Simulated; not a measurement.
# Ge4Cu2Fe4, PBE: a self-consistent calculation at fixed positions

Program: an electronic-structure code (development build), plane waves with its own PAW datasets. The cell is a crystal's, with a point defect. It was generated, and needn't be a real material.

## Input

Lengths are in Å, energies in eV and positions fractional. Keys for the starting density, mixing and convergence are left out.

```yaml
crystal:
  lattice:
    - [4.955106, -0.001163, -0.001971]
    - [-0.000927, 3.991562, 0.011782]
    - [-0.002684, 0.020112, 6.78949]
  atoms:
    - { symbol: Ge, position: [0.288745, 0.536735, 0.793293] }
    - { symbol: Ge, position: [0.730745, 0.507978, 0.201921] }
    - { symbol: Cu, position: [0.991785, 0.012166, 0.019608] }
    - { symbol: Cu, position: [0.456256, 0.06215, 0.000636] }
    - { symbol: Fe, position: [0.213869, 0.442434, 0.146088] }
    - { symbol: Fe, position: [0.783555, 0.469924, 0.844979] }
    - { symbol: Ge, position: [0.013283, 0.50536, 0.489574] }
    - { symbol: Fe, position: [0.447195, 0.496939, 0.479844] }
    - { symbol: Ge, position: [0.243781, 0.976359, 0.372731] }
    - { symbol: Fe, position: [0.726279, 0.048448, 0.635674] }
kpoints:
  mp_grid: { grid: [4, 5, 3], shift: [0.0, 0.0, 0.0] }
magnetization:
  spin_polarized: false
scf:
  occupations: { method: fermi_dirac }
  lower_state_search: "off"
hamiltonian:
  pseudopotentials: { kind: paw }
  xc: pbe
basis:
  ecutwfc: 420
```

## Result

- Free energy: -48347.8878 eV per cell, -4834.7888 eV per atom (its zero depends on the PAW datasets)
- Energy extrapolated to zero smearing: -48347.6872 eV per cell
- Valence electrons: 158
- k-points at the start of the run: 31
- Spin: not polarised

Electrons near each atom are the smooth valence density's integral over a sphere (radii in Å: Ge 1.40, Cu 1.40, Fe 1.40). The spheres may overlap, only waves up to 11 Å⁻¹ are summed, and the values aren't ionic charges.

| Atom | Electrons |
|---|---|
| Ge 1 | 13.27 |
| Ge 2 | 13.26 |
| Cu 3 | 18.94 |
| Cu 4 | 18.95 |
| Fe 5 | 16.37 |
| Fe 6 | 16.02 |
| Ge 7 | 13.69 |
| Fe 8 | 16.50 |
| Ge 9 | 13.37 |
| Fe 10 | 15.68 |

Long-wave Fourier components of the smooth valence density, as its integral over the cell times exp(-iG·r), in electrons:

| h k l | d, Å | Re | Im |
|---|---|---|---|
| 0 0 1 | 6.789 | 14.1 | -2.37 |
| 1 0 0 | 4.955 | -0.59 | -7.12 |
| 1 0 -1 | 4.004 | 23.1 | 4.86 |
| 1 0 1 | 4.001 | -13.1 | -3.56 |
| 0 1 0 | 3.991 | -16.7 | -13.6 |
| 0 1 1 | 3.450 | 18.0 | -7.88 |
| 0 1 -1 | 3.432 | 17.2 | -10.1 |
| 0 0 2 | 3.395 | 25.4 | -2.21 |
| 1 -1 0 | 3.109 | -2.98 | -1.38 |
| 1 1 0 | 3.108 | 3.42 | 5.40 |
| 1 -1 -1 | 2.832 | 18.7 | 1.29 |
| 1 1 1 | 2.830 | -20.7 | 0.28 |
| 1 1 -1 | 2.821 | 8.67 | -11.4 |
| 1 -1 1 | 2.821 | -9.48 | -21.7 |

This state isn't known to be the ground state.
